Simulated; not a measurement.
# SrMnO3, r2SCAN +U with spin-orbit coupling: a self-consistent calculation at fixed positions

Program: an electronic-structure code (development build), plane waves with its own PAW datasets. The cell is a known structure type with other elements put in, at an estimated volume. It was generated, and needn't be a real material.

## Input

Lengths are in Å, energies in eV and positions fractional. Keys for the starting density, mixing and convergence are left out.

```yaml
crystal:
  lattice:
    - [3.914097, 0.0, 0.0]
    - [0.0, 3.914097, 0.0]
    - [0.0, 0.0, 3.914097]
  atoms:
    - { symbol: Sr, position: [0.5, 0.5, 0.5] }
    - { symbol: Mn, position: [0.0, 0.0, 0.0], spin: 4.5, spin_axis: [0.0, 0.0, 1.0] }
    - { symbol: O, position: [0.5, 0.0, 0.0] }
    - { symbol: O, position: [0.0, 0.5, 0.0] }
    - { symbol: O, position: [0.0, 0.0, 0.5] }
kpoints:
  mp_grid: { grid: [5, 5, 5], shift: [0.5, 0.5, 0.5] }
magnetization:
  noncollinear: true
  spin_orbit: true
scf:
  occupations: { method: fermi_dirac, width: 0.022 }
hamiltonian:
  pseudopotentials: { kind: paw_fr }
  xc: r2scan
  hubbard:
    projectors: all-electron-ortho-atomic
    sites: [{ species: Mn, l: d, u_eff: 2.58 }]
basis:
  ecutwfc: 500
```

## Result

- Free energy: -9162.5215 eV per cell, -1832.5043 eV per atom (its zero depends on the PAW datasets)
- Energy extrapolated to zero smearing: -9162.5211 eV per cell
- Valence electrons: 43
- k-points at the start of the run: 18
- Spin: spinor wavefunctions
- Total spin moment of the cell: about (0.0, 0.0, 3.0) μB

Electrons near each atom are the smooth valence density's integral over a sphere (radii in Å: Sr 1.40, Mn 1.40, O 0.95). The spheres may overlap, only waves up to 11 Å⁻¹ are summed, and the values aren't ionic charges. The spin moments are the program's own, under a smooth weight round each atom that overlaps its neighbours', so an atom can show some of a neighbour's spin and they needn't add up to the total.

| Atom | Electrons | Spin moment (x, y, z), μB |
|---|---|---|
| Sr 1 | 8.03 | 0.00, 0.00, 0.01 |
| Mn 2 | 15.15 | 0.00, 0.00, 3.03 |
| O 3 | 5.70 | 0.00, 0.00, 0.17 |
| O 4 | 5.70 | 0.00, 0.00, 0.17 |
| O 5 | 5.70 | 0.00, 0.00, 0.17 |

Eigenvalues of the Hubbard occupation matrices (spin and orbital together):

- Mn 2 3d: 0.12 0.12 0.12 0.25 0.25 0.57 0.57 0.99 0.99 0.99

Long-wave Fourier components of the smooth valence density, as its integral over the cell times exp(-iG·r), in electrons:

| h k l | d, Å | Re | Im |
|---|---|---|---|
| 0 0 1 | 3.914 | 10.6 | 0.00 |
| 0 1 0 | 3.914 | 10.6 | 0.00 |
| 1 0 0 | 3.914 | 10.6 | 0.00 |
| 0 1 1 | 2.768 | 9.51 | 0.00 |
| 0 1 -1 | 2.768 | 9.51 | 0.00 |
| 1 0 1 | 2.768 | 9.51 | 0.00 |
| 1 0 -1 | 2.768 | 9.51 | 0.00 |
| 1 1 0 | 2.768 | 9.51 | 0.00 |
| 1 -1 0 | 2.768 | 9.51 | 0.00 |
| 1 1 1 | 2.260 | -5.31 | 0.00 |
| 1 1 -1 | 2.260 | -5.31 | 0.00 |
| 1 -1 1 | 2.260 | -5.31 | 0.00 |
| 1 -1 -1 | 2.260 | -5.31 | 0.00 |
| 0 0 2 | 1.957 | 18.2 | 0.00 |

This state isn't known to be the ground state.
